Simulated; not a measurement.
# Ni2ZrSb, r2SCAN: a self-consistent calculation at fixed positions

Program: an electronic-structure code (development build), plane waves with its own PAW datasets. The cell is a known structure type with other elements put in, then strained and with its atoms displaced. It was generated, and needn't be a real material.

## Input

Lengths are in Å, energies in eV and positions fractional. Keys for the starting density, mixing and convergence are left out.

```yaml
crystal:
  lattice:
    - [0.014123, 3.053924, 2.99109]
    - [3.089743, -0.033675, 3.038888]
    - [3.067651, 3.079629, -0.011583]
  atoms:
    - { symbol: Ni, position: [0.222827, 0.248773, 0.23149] }
    - { symbol: Ni, position: [0.749794, 0.754362, 0.751823] }
    - { symbol: Zr, position: [0.511607, 0.526654, 0.514603] }
    - { symbol: Sb, position: [0.026756, 0.037594, 0.962412] }
kpoints:
  mp_grid: { grid: [5, 5, 5], shift: [0.5, 0.5, 0.0] }
magnetization:
  spin_polarized: false
scf:
  occupations: { method: fermi_dirac }
  lower_state_search: "off"
hamiltonian:
  pseudopotentials: { kind: paw }
  xc: r2scan
basis:
  ecutwfc: 500
```

## Result

- Free energy: -22385.8628 eV per cell, -5596.4657 eV per atom (its zero depends on the PAW datasets)
- Energy extrapolated to zero smearing: -22385.8359 eV per cell
- Valence electrons: 63
- k-points at the start of the run: 63
- Spin: not polarised

Electrons near each atom are the smooth valence density's integral over a sphere (radii in Å: Ni 1.38, Zr 1.40, Sb 1.40). The spheres may overlap, only waves up to 11 Å⁻¹ are summed, and the values aren't ionic charges.

| Atom | Electrons |
|---|---|
| Ni 1 | 18.15 |
| Ni 2 | 18.10 |
| Zr 3 | 10.39 |
| Sb 4 | 13.50 |

Long-wave Fourier components of the smooth valence density, as the integral over the cell of the density times exp(-iG·r), in electrons:

| h k l | d, Å | Re | Im |
|---|---|---|---|
| 0 1 0 | 3.571 | 3.31 | -1.18 |
| 0 0 1 | 3.537 | 4.60 | 3.12 |
| 1 1 1 | 3.519 | -1.60 | 0.02 |
| 1 0 0 | 3.497 | 5.33 | -0.94 |
| 1 0 1 | 3.083 | -12.1 | -4.24 |
| 0 1 1 | 3.071 | -12.7 | -2.80 |
| 1 1 0 | 3.020 | -13.3 | -7.09 |
| 0 1 -1 | 2.179 | 31.9 | -4.60 |
| 1 -1 0 | 2.179 | 32.5 | 2.94 |
| 1 1 2 | 2.173 | 31.3 | 2.91 |
| 1 2 1 | 2.166 | 31.0 | -1.60 |
| 1 0 -1 | 2.141 | 31.6 | -1.66 |
| 2 1 1 | 2.137 | 30.2 | 1.15 |
| 1 -1 1 | 1.868 | 5.01 | 2.00 |

This state isn't known to be the ground state. Spin polarisation was switched off, and a magnetic state may lie much lower.
